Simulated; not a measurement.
# Co3S12Mo6, r2SCAN: a self-consistent calculation at fixed positions

Program: an electronic-structure code (development build), plane waves with its own PAW datasets. The cell is a slab in vacuum. It was generated, and needn't be a real material.

## Input

Lengths are in Å, energies in eV and positions fractional. Keys for the starting density, mixing and convergence are left out.

```yaml
crystal:
  lattice:
    - [3.132996, 0.0, 0.0]
    - [0.100069, -5.634191, 0.0]
    - [0.0, 0.0, 32.72610343]
  atoms:
    - { symbol: Co, position: [0.927845, 0.977082, 0.2597315], spin: 3.0 }
    - { symbol: Co, position: [0.474794, 0.472182, 0.43167196], spin: 3.0 }
    - { symbol: Co, position: [0.99143, 0.969143, 0.60747608], spin: 3.0 }
    - { symbol: S, position: [0.929493, 0.650697, 0.38383351] }
    - { symbol: S, position: [0.435272, 0.101096, 0.55542469] }
    - { symbol: S, position: [0.916643, 0.634496, 0.72855526] }
    - { symbol: S, position: [0.425954, 0.803378, 0.304046] }
    - { symbol: S, position: [0.984739, 0.292712, 0.47976459] }
    - { symbol: S, position: [0.455107, 0.802854, 0.65288077] }
    - { symbol: S, position: [0.953748, 0.307999, 0.29665758] }
    - { symbol: S, position: [0.452976, 0.797977, 0.46436114] }
    - { symbol: S, position: [0.953237, 0.306771, 0.63962894] }
    - { symbol: S, position: [0.436222, 0.148208, 0.39413365] }
    - { symbol: S, position: [0.909395, 0.642636, 0.56900581] }
    - { symbol: S, position: [0.415401, 0.148541, 0.7402685] }
    - { symbol: Mo, position: [0.941725, 0.040415, 0.3436752], spin: 2.0 }
    - { symbol: Mo, position: [0.450672, 0.509413, 0.51623189], spin: 2.0 }
    - { symbol: Mo, position: [0.927155, 0.035115, 0.69148691], spin: 2.0 }
    - { symbol: Mo, position: [0.450733, 0.423197, 0.34167783], spin: 2.0 }
    - { symbol: Mo, position: [0.904877, 0.92224, 0.51613598], spin: 2.0 }
    - { symbol: Mo, position: [0.460431, 0.434644, 0.68422478], spin: 2.0 }
kpoints:
  mp_grid: { grid: [6, 3, 1], shift: [0.5, 0.0, 0.0] }
magnetization:
  spin_polarized: true
scf:
  occupations: { method: fermi_dirac }
hamiltonian:
  pseudopotentials: { kind: paw }
  xc: r2scan
efield:
  axis: 3
  dipole_correction: true
  amplitude: -0.072
basis:
  ecutwfc: 500
```

## Result

- Free energy: -56079.6588 eV per cell, -2670.4599 eV per atom (its zero depends on the PAW datasets)
- Energy extrapolated to zero smearing: -56079.5366 eV per cell
- Valence electrons: 207
- k-points at the start of the run: 9
- Spin: collinear

Electrons near each atom are the smooth valence density's integral over a sphere (radii in Å: Co 1.39, S 1.32, Mo 1.40). The spheres may overlap, only waves up to 11 Å⁻¹ are summed, and the values aren't ionic charges. The spin moments are the program's own, from other spheres that don't overlap.

| Atom | Electrons | Spin moment, μB |
|---|---|---|
| Co 1 | 16.47 | 1.68 |
| Co 2 | 17.09 | 1.45 |
| Co 3 | 17.09 | 1.52 |
| S 4 | 5.63 | 0.03 |
| S 5 | 5.85 | 0.03 |
| S 6 | 5.47 | 0.00 |
| S 7 | 5.69 | 0.00 |
| S 8 | 5.81 | 0.03 |
| S 9 | 5.81 | 0.04 |
| S 10 | 6.09 | 0.00 |
| S 11 | 5.79 | 0.01 |
| S 12 | 5.99 | 0.02 |
| S 13 | 5.79 | 0.00 |
| S 14 | 5.67 | 0.01 |
| S 15 | 5.55 | 0.00 |
| Mo 16 | 13.34 | -0.02 |
| Mo 17 | 13.10 | 0.01 |
| Mo 18 | 13.21 | 0.01 |
| Mo 19 | 13.36 | -0.02 |
| Mo 20 | 13.32 | 0.02 |
| Mo 21 | 13.30 | 0.03 |

Long-wave Fourier components of the smooth valence density, as the integral over the cell of the density times exp(-iG·r), in electrons:

| h k l | d, Å | Re | Im |
|---|---|---|---|
| 0 0 1 | 32.726 | -127 | -3.24 |
| 0 0 2 | 16.363 | -8.13 | -0.51 |
| 0 0 3 | 10.909 | 45.2 | 3.21 |
| 0 0 4 | 8.181 | 6.85 | 1.01 |
| 0 0 5 | 6.545 | -36.6 | -1.42 |
| 0 1 0 | 5.634 | 15.9 | -6.13 |
| 0 1 1 | 5.553 | -0.55 | 0.90 |
| 0 1 -1 | 5.553 | 2.87 | 0.17 |
| 0 0 6 | 5.454 | 14.8 | -7.90 |
| 0 1 2 | 5.327 | -14.1 | -11.7 |
| 0 1 -2 | 5.327 | -30.7 | 31.9 |
| 0 1 3 | 5.006 | 1.25 | 24.5 |
| 0 1 -3 | 5.006 | 25.6 | -53.1 |
| 0 0 7 | 4.675 | 2.92 | 10.9 |

This state isn't known to be the ground state.
